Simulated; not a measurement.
# H8Na2Ga2, a composed functional: a self-consistent calculation at fixed positions

Program: an electronic-structure code (development build), plane waves with its own PAW datasets. The cell is a known structure type with other elements put in, at an estimated volume, with no exact symmetry. It was generated, and needn't be a real material.

## Input

Lengths are in Å, energies in eV and positions fractional. Keys for the starting density, mixing and convergence are left out.

```yaml
crystal:
  lattice:
    - [3.32960222, 3.14621192, 0.10708538]
    - [3.39796089, -3.22056725, 0.04154588]
    - [-0.14909086, -0.07150937, -7.02628384]
  atoms:
    - { symbol: H, position: [0.207219, 0.206526, 0.751961] }
    - { symbol: H, position: [0.803691, 0.813639, 0.26521] }
    - { symbol: H, position: [0.208947, 0.177266, 0.25949] }
    - { symbol: H, position: [0.823242, 0.831302, 0.744604] }
    - { symbol: H, position: [0.693663, 0.287812, 0.582431] }
    - { symbol: H, position: [0.284656, 0.690179, 0.066272] }
    - { symbol: H, position: [0.310833, 0.677706, 0.417751] }
    - { symbol: H, position: [0.692021, 0.285573, 0.923899] }
    - { symbol: Na, position: [0.357796, 0.647017, 0.767876] }
    - { symbol: Na, position: [0.666574, 0.361805, 0.244449] }
    - { symbol: Ga, position: [0.835673, 0.158721, 0.759878] }
    - { symbol: Ga, position: [0.158877, 0.837333, 0.232914] }
kpoints:
  mp_grid: { grid: [4, 4, 3], shift: [0.5, 0.0, 0.5] }
magnetization:
  spin_polarized: false
scf:
  occupations: { method: methfessel_paxton, width: 0.029 }
  lower_state_search: "off"
hamiltonian:
  pseudopotentials: { kind: paw }
  xc: { exchange: pbe, correlation: pbe }
basis:
  ecutwfc: 420
```

## Result

- Free energy: -10666.4326 eV per cell, -888.8694 eV per atom (its zero depends on the PAW datasets)
- Energy extrapolated to zero smearing: -10666.4326 eV per cell
- Valence electrons: 52
- k-points at the start of the run: 24
- Spin: not polarised

Electrons near each atom are the smooth valence density's integral over a sphere (radii in Å: H 0.66, Na 1.40, Ga 1.40). The spheres may overlap, only waves up to 11 Å⁻¹ are summed, and the values aren't ionic charges.

| Atom | Electrons |
|---|---|
| H 1 | 0.65 |
| H 2 | 0.67 |
| H 3 | 0.67 |
| H 4 | 0.71 |
| H 5 | 0.72 |
| H 6 | 0.75 |
| H 7 | 0.68 |
| H 8 | 0.76 |
| Na 9 | 8.24 |
| Na 10 | 8.23 |
| Ga 11 | 12.75 |
| Ga 12 | 12.59 |

Long-wave Fourier components of the smooth valence density, as the integral over the cell of the density times exp(-iG·r), in electrons:

| h k l | d, Å | Re | Im |
|---|---|---|---|
| 0 0 1 | 7.020 | 3.08 | 0.07 |
| 0 1 0 | 4.674 | 2.39 | 0.23 |
| 1 0 0 | 4.571 | 2.89 | 0.72 |
| 0 1 -1 | 3.917 | -7.40 | 0.19 |
| 1 0 -1 | 3.911 | 7.26 | 0.18 |
| 0 1 1 | 3.864 | 7.82 | 1.46 |
| 1 0 1 | 3.754 | -6.42 | -1.99 |
| 0 0 2 | 3.510 | -34.5 | 0.49 |
| 1 1 0 | 3.361 | 33.7 | -0.22 |
| 1 -1 0 | 3.182 | -11.5 | 0.24 |
| 1 1 -1 | 3.084 | 4.00 | -0.17 |
| 1 1 1 | 2.981 | 1.30 | 0.20 |
| 1 -1 -1 | 2.922 | 26.7 | -0.43 |
| 1 -1 1 | 2.876 | -28.8 | 0.50 |

This state isn't known to be the ground state.
